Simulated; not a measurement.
# O14Sc4Si4Os, PBE: a self-consistent calculation at fixed positions

Program: an electronic-structure code (development build), plane waves with its own PAW datasets. The cell is a crystal's, with a point defect. It was generated, and needn't be a real material.

## Input

Lengths are in Å, energies in eV and positions fractional. Keys for the starting density, mixing and convergence are left out.

```yaml
crystal:
  lattice:
    - [3.324882, 4.398038, 0.018372]
    - [3.321329, -4.395319, -0.012501]
    - [2.107138, -0.032312, -9.486161]
  atoms:
    - { symbol: O, position: [0.401194, 0.073817, 0.394758] }
    - { symbol: O, position: [0.394941, 0.091898, 0.894829] }
    - { symbol: O, position: [0.922439, 0.610389, 0.115173] }
    - { symbol: O, position: [0.909853, 0.607118, 0.606512] }
    - { symbol: O, position: [0.610679, 0.921124, 0.103245] }
    - { symbol: O, position: [0.594833, 0.919473, 0.595988] }
    - { symbol: O, position: [0.062112, 0.388359, 0.394554] }
    - { symbol: O, position: [0.088537, 0.418367, 0.882025] }
    - { symbol: O, position: [0.999754, 0.981141, 0.248922] }
    - { symbol: O, position: [0.994105, 0.995919, 0.751631] }
    - { symbol: O, position: [0.385832, 0.398767, 0.140844] }
    - { symbol: O, position: [0.393355, 0.386263, 0.627633] }
    - { symbol: O, position: [0.624673, 0.60666, 0.359868] }
    - { symbol: O, position: [0.613842, 0.599962, 0.851235] }
    - { symbol: Sc, position: [0.332571, 0.694219, 0.010935] }
    - { symbol: Sc, position: [0.302003, 0.674878, 0.507742] }
    - { symbol: Sc, position: [0.694587, 0.329879, 0.996623] }
    - { symbol: Sc, position: [0.672926, 0.299372, 0.506527] }
    - { symbol: Si, position: [0.237357, 0.24057, 0.300981] }
    - { symbol: Si, position: [0.225166, 0.233097, 0.799299] }
    - { symbol: Si, position: [0.769667, 0.769819, 0.212209] }
    - { symbol: Si, position: [0.763912, 0.757157, 0.702862] }
    - { symbol: Os, position: [0.115189, 0.091561, 0.511508], spin: 2.0 }
kpoints:
  mp_grid: { grid: [4, 4, 2], shift: [0.5, 0.5, 0.5] }
magnetization:
  spin_polarized: true
scf:
  occupations: { method: gaussian, width: 0.2016 }
hamiltonian:
  pseudopotentials: { kind: paw }
  xc: pbe
basis:
  ecutwfc: 420
```

## Result

- Free energy: -30436.0865 eV per cell, -1323.3081 eV per atom (its zero depends on the PAW datasets)
- Energy extrapolated to zero smearing: -30436.0685 eV per cell
- Valence electrons: 160
- k-points at the start of the run: 16
- Spin: collinear
- Total spin moment of the cell: about 1.9 μB

Electrons near each atom are the smooth valence density's integral over a sphere (radii in Å: O 0.95, Sc 1.40, Si 1.40, Os 1.40). The spheres may overlap, only waves up to 11 Å⁻¹ are summed, and the values aren't ionic charges. The spin moments are the program's own, from other spheres that don't overlap.

| Atom | Electrons | Spin moment, μB |
|---|---|---|
| O 1 | 5.94 | 0.00 |
| O 2 | 5.80 | 0.00 |
| O 3 | 5.78 | 0.00 |
| O 4 | 5.85 | 0.04 |
| O 5 | 5.78 | 0.00 |
| O 6 | 5.76 | 0.03 |
| O 7 | 5.88 | 0.04 |
| O 8 | 5.79 | 0.00 |
| O 9 | 5.89 | 0.04 |
| O 10 | 5.88 | 0.01 |
| O 11 | 5.84 | 0.00 |
| O 12 | 5.82 | 0.08 |
| O 13 | 5.88 | 0.00 |
| O 14 | 5.90 | 0.00 |
| Sc 15 | 9.69 | 0.00 |
| Sc 16 | 9.90 | 0.10 |
| Sc 17 | 9.60 | 0.00 |
| Sc 18 | 10.02 | 0.04 |
| Si 19 | 6.66 | 0.00 |
| Si 20 | 6.04 | 0.00 |
| Si 21 | 7.12 | 0.00 |
| Si 22 | 6.71 | 0.00 |
| Os 23 | 15.75 | 0.56 |

Long-wave Fourier components of the smooth valence density, as the integral over the cell of the density times exp(-iG·r), in electrons:

| h k l | d, Å | Re | Im |
|---|---|---|---|
| 0 0 1 | 9.488 | -16.5 | 1.16 |
| 1 0 0 | 5.227 | -6.94 | -7.29 |
| 0 1 0 | 5.216 | -6.63 | -5.90 |
| 0 1 1 | 4.958 | -9.24 | 8.03 |
| 1 0 1 | 4.947 | -8.82 | 8.60 |
| 0 0 2 | 4.744 | 33.6 | -3.68 |
| 1 -1 0 | 4.397 | 12.7 | -3.77 |
| 1 0 -1 | 4.281 | -9.47 | 7.88 |
| 0 1 -1 | 4.262 | -12.4 | 7.94 |
| 1 -1 -1 | 4.000 | -10.8 | 1.49 |
| 1 -1 1 | 3.978 | -9.78 | 2.68 |
| 0 1 2 | 3.868 | 5.38 | -8.34 |
| 1 0 2 | 3.854 | -4.16 | -7.58 |
| 1 1 1 | 3.296 | -1.24 | 8.10 |

This state isn't known to be the ground state.
